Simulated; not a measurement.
# Ga2Al6Na2, PBE: a self-consistent calculation at fixed positions

Program: an electronic-structure code (development build), plane waves with its own PAW datasets. The cell is a known structure type with other elements put in, at an estimated volume. It was generated, and needn't be a real material.

## Input

Lengths are in Å, energies in eV and positions fractional. Keys for the starting density, mixing and convergence are left out.

```yaml
crystal:
  lattice:
    - [2.84924, 4.935025, 0.0]
    - [-2.84924, 4.935025, 0.0]
    - [0.0, 0.0, 5.654305]
  atoms:
    - { symbol: Ga, position: [0.3333, 0.3334, 0.5] }
    - { symbol: Ga, position: [0.6666, 0.6667, 0.5] }
    - { symbol: Al, position: [0.5, 0.5, 0.2422] }
    - { symbol: Al, position: [0.5, 0.0, 0.2422] }
    - { symbol: Al, position: [0.0, 0.5, 0.2422] }
    - { symbol: Al, position: [0.0, 0.5, 0.7578] }
    - { symbol: Al, position: [0.5, 0.0, 0.7578] }
    - { symbol: Al, position: [0.5, 0.5, 0.7578] }
    - { symbol: Na, position: [0.0, 0.0, 0.0] }
    - { symbol: Na, position: [0.0, 0.0, 0.5] }
kpoints:
  mp_grid: { grid: [4, 4, 3], shift: [0.0, 0.0, 0.5] }
magnetization:
  spin_polarized: false
scf:
  occupations: { method: fermi_dirac }
  lower_state_search: "off"
hamiltonian:
  pseudopotentials: { kind: paw }
  xc: pbe
basis:
  ecutwfc: 420
```

## Result

- Free energy: -13755.2913 eV per cell, -1375.5291 eV per atom (its zero depends on the PAW datasets)
- Energy extrapolated to zero smearing: -13755.2051 eV per cell
- Valence electrons: 62
- k-points at the start of the run: 14
- Spin: not polarised

Electrons near each atom are the smooth valence density's integral over a sphere (radii in Å: Ga 1.40, Al 1.40, Na 1.40). The spheres may overlap, only waves up to 11 Å⁻¹ are summed, and the values aren't ionic charges.

| Atom | Electrons |
|---|---|
| Ga 1 | 13.31 |
| Ga 2 | 13.31 |
| Al 3 | 2.55 |
| Al 4 | 2.55 |
| Al 5 | 2.55 |
| Al 6 | 2.55 |
| Al 7 | 2.55 |
| Al 8 | 2.55 |
| Na 9 | 8.47 |
| Na 10 | 8.40 |

Long-wave Fourier components of the smooth valence density, as its integral over the cell times exp(-iG·r), in electrons:

| h k l | d, Å | Re | Im |
|---|---|---|---|
| 0 0 1 | 5.654 | -22.5 | 0.00 |
| 0 1 0 | 4.935 | 1.04 | 0.00 |
| 1 0 0 | 4.935 | 1.04 | 0.00 |
| 1 1 0 | 4.935 | 1.05 | 0.00 |
| 0 1 1 | 3.718 | 10.1 | 0.00 |
| 0 1 -1 | 3.718 | 10.1 | 0.00 |
| 1 0 1 | 3.718 | 10.1 | 0.00 |
| 1 0 -1 | 3.718 | 10.1 | 0.00 |
| 1 1 1 | 3.718 | 10.1 | 0.00 |
| 1 1 -1 | 3.718 | 10.1 | 0.00 |
| 1 -1 0 | 2.849 | 29.9 | 0.01 |
| 1 2 0 | 2.849 | 29.9 | -0.01 |
| 2 1 0 | 2.849 | 29.9 | 0.01 |
| 0 0 2 | 2.827 | 28.5 | 0.00 |

This state isn't known to be the ground state.
